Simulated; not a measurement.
# FeF3Na, a composed functional: a self-consistent calculation at fixed positions

Program: an electronic-structure code (development build), plane waves with its own PAW datasets. The cell is a known structure type with other elements put in, then strained and with its atoms displaced. It was generated, and needn't be a real material.

## Input

Lengths are in Å, energies in eV and positions fractional. Keys for the starting density, mixing and convergence are left out.

```yaml
crystal:
  lattice:
    - [3.882395, -0.013652, -0.027014]
    - [-0.013652, 3.861452, -0.002721]
    - [-0.027014, -0.002721, 3.859002]
  atoms:
    - { symbol: Fe, position: [0.004322, 0.993104, 0.999269], spin: 4.0 }
    - { symbol: F, position: [0.006732, 0.499938, 0.496406] }
    - { symbol: F, position: [0.500802, 0.99952, 0.498087] }
    - { symbol: F, position: [0.504904, 0.503206, 0.00114] }
    - { symbol: Na, position: [0.50124, 0.48625, 0.492106] }
kpoints:
  mp_grid: { grid: [3, 3, 3], shift: [0, 0, 0] }
magnetization:
  spin_polarized: true
scf:
  occupations: { method: fermi_dirac, width: 0.0202 }
hamiltonian:
  pseudopotentials: { kind: paw }
  xc: { preset: r2scan0, exx: 0.329 }
basis:
  ecutwfc: 500
```

## Result

The hybrid ran on the mesh above. Its free energy and density were then corrected to a 5×5×5 mesh, by adding the change that an r2SCAN run showed between the two meshes.

- Free energy: -8400.3481 eV per cell, -1680.0696 eV per atom (its zero depends on the PAW datasets)
- Valence electrons: 46
- k-points at the start of the run: 14
- Spin: collinear
- Total spin moment of the cell: about 4.0 μB

Electrons near each atom are the smooth valence density's integral over a sphere (radii in Å: Fe 1.40, F 0.96, Na 1.40). The spheres may overlap, only waves up to 11 Å⁻¹ are summed, and the values aren't ionic charges. The spin moments are the program's own, from other spheres that don't overlap.

| Atom | Electrons | Spin moment, μB |
|---|---|---|
| Fe 1 | 14.17 | 3.85 |
| F 2 | 6.78 | 0.02 |
| F 3 | 6.79 | 0.01 |
| F 4 | 6.78 | 0.01 |
| Na 5 | 10.12 | 0.00 |

Long-wave Fourier components of the smooth valence density, as its integral over the cell times exp(-iG·r), in electrons:

| h k l | d, Å | Re | Im |
|---|---|---|---|
| 1 0 0 | 3.882 | -1.13 | -0.32 |
| 0 1 0 | 3.861 | -1.21 | 0.05 |
| 0 0 1 | 3.859 | -1.22 | -0.57 |
| 1 0 -1 | 2.756 | 11.9 | -0.33 |
| 1 -1 0 | 2.747 | 11.8 | -1.15 |
| 0 1 -1 | 2.732 | 11.7 | 0.65 |
| 1 1 0 | 2.728 | 11.8 | 0.64 |
| 0 1 1 | 2.727 | 11.7 | 1.57 |
| 1 0 1 | 2.718 | 11.8 | 0.37 |
| 1 -1 -1 | 2.248 | 17.2 | -0.27 |
| 1 1 -1 | 2.239 | 17.1 | -0.61 |
| 1 -1 1 | 2.229 | 17.1 | -0.51 |
| 1 1 1 | 2.216 | 17.0 | -0.84 |
| 2 0 0 | 1.941 | 25.4 | -1.15 |

This state isn't known to be the ground state. A hybrid can settle in a wrong state on a partly filled d or f shell, so these values are doubtful.
